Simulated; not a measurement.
# Ga3Mg3La2, PBE: a self-consistent calculation at fixed positions

Program: an electronic-structure code (development build), plane waves with its own PAW datasets. The cell is a crystal's, with a point defect. It was generated, and needn't be a real material.

## Input

Lengths are in Å, energies in eV and positions fractional. Keys for the starting density, mixing and convergence are left out.

```yaml
crystal:
  lattice:
    - [7.604169, -0.09706, -0.013139]
    - [-3.886141, 6.575499, 0.060699]
    - [-0.007943, 0.037788, 4.529968]
  atoms:
    - { symbol: Ga, position: [0.339245, 0.665864, 0.495752] }
    - { symbol: Ga, position: [0.67327, 0.32662, 0.475915] }
    - { symbol: Ga, position: [0.01939, 0.005089, 0.005971] }
    - { symbol: Mg, position: [0.244995, 0.998061, 0.500691] }
    - { symbol: Mg, position: [0.762028, 0.76467, 0.476268] }
    - { symbol: Mg, position: [0.990795, 0.227987, 0.528986] }
    - { symbol: La, position: [0.423661, 0.41995, 0.004625] }
    - { symbol: La, position: [0.019376, 0.592177, 0.976897] }
kpoints:
  mp_grid: { grid: [3, 3, 4], shift: [0.5, 0.5, 0.0] }
magnetization:
  spin_polarized: false
scf:
  occupations: { method: fermi_dirac }
  lower_state_search: "off"
hamiltonian:
  pseudopotentials: { kind: paw }
  xc: pbe
basis:
  ecutwfc: 420
```

## Result

- Free energy: -29622.1121 eV per cell, -3702.7640 eV per atom (its zero depends on the PAW datasets)
- Energy extrapolated to zero smearing: -29621.9929 eV per cell
- Valence electrons: 91
- k-points at the start of the run: 19
- Spin: not polarised

Electrons near each atom are the smooth valence density's integral over a sphere (radii in Å: Ga 1.40, Mg 1.40, La 1.40). The spheres may overlap, only waves up to 11 Å⁻¹ are summed, and the values aren't ionic charges.

| Atom | Electrons |
|---|---|
| Ga 1 | 11.92 |
| Ga 2 | 11.87 |
| Ga 3 | 12.01 |
| Mg 4 | 8.89 |
| Mg 5 | 8.90 |
| Mg 6 | 8.88 |
| La 7 | 8.23 |
| La 8 | 8.24 |

Long-wave Fourier components of the smooth valence density, as its integral over the cell times exp(-iG·r), in electrons:

| h k l | d, Å | Re | Im |
|---|---|---|---|
| 1 -1 0 | 6.643 | 10.4 | -4.18 |
| 0 1 0 | 6.525 | -3.15 | 0.07 |
| 1 0 0 | 6.497 | 10.9 | -5.48 |
| 0 0 1 | 4.529 | -22.0 | -1.26 |
| 1 -2 0 | 3.818 | 21.8 | -8.55 |
| 2 -1 0 | 3.801 | 12.9 | 6.57 |
| 1 -1 -1 | 3.762 | 14.8 | -2.79 |
| 0 1 1 | 3.750 | 2.13 | 0.00 |
| 1 1 0 | 3.735 | 23.3 | -7.80 |
| 1 0 1 | 3.725 | 14.3 | -2.23 |
| 1 -1 1 | 3.723 | 10.5 | -5.36 |
| 1 0 -1 | 3.706 | 9.86 | -7.63 |
| 0 1 -1 | 3.692 | 0.44 | -0.14 |
| 2 -2 0 | 3.322 | 0.88 | 3.89 |

This state isn't known to be the ground state.
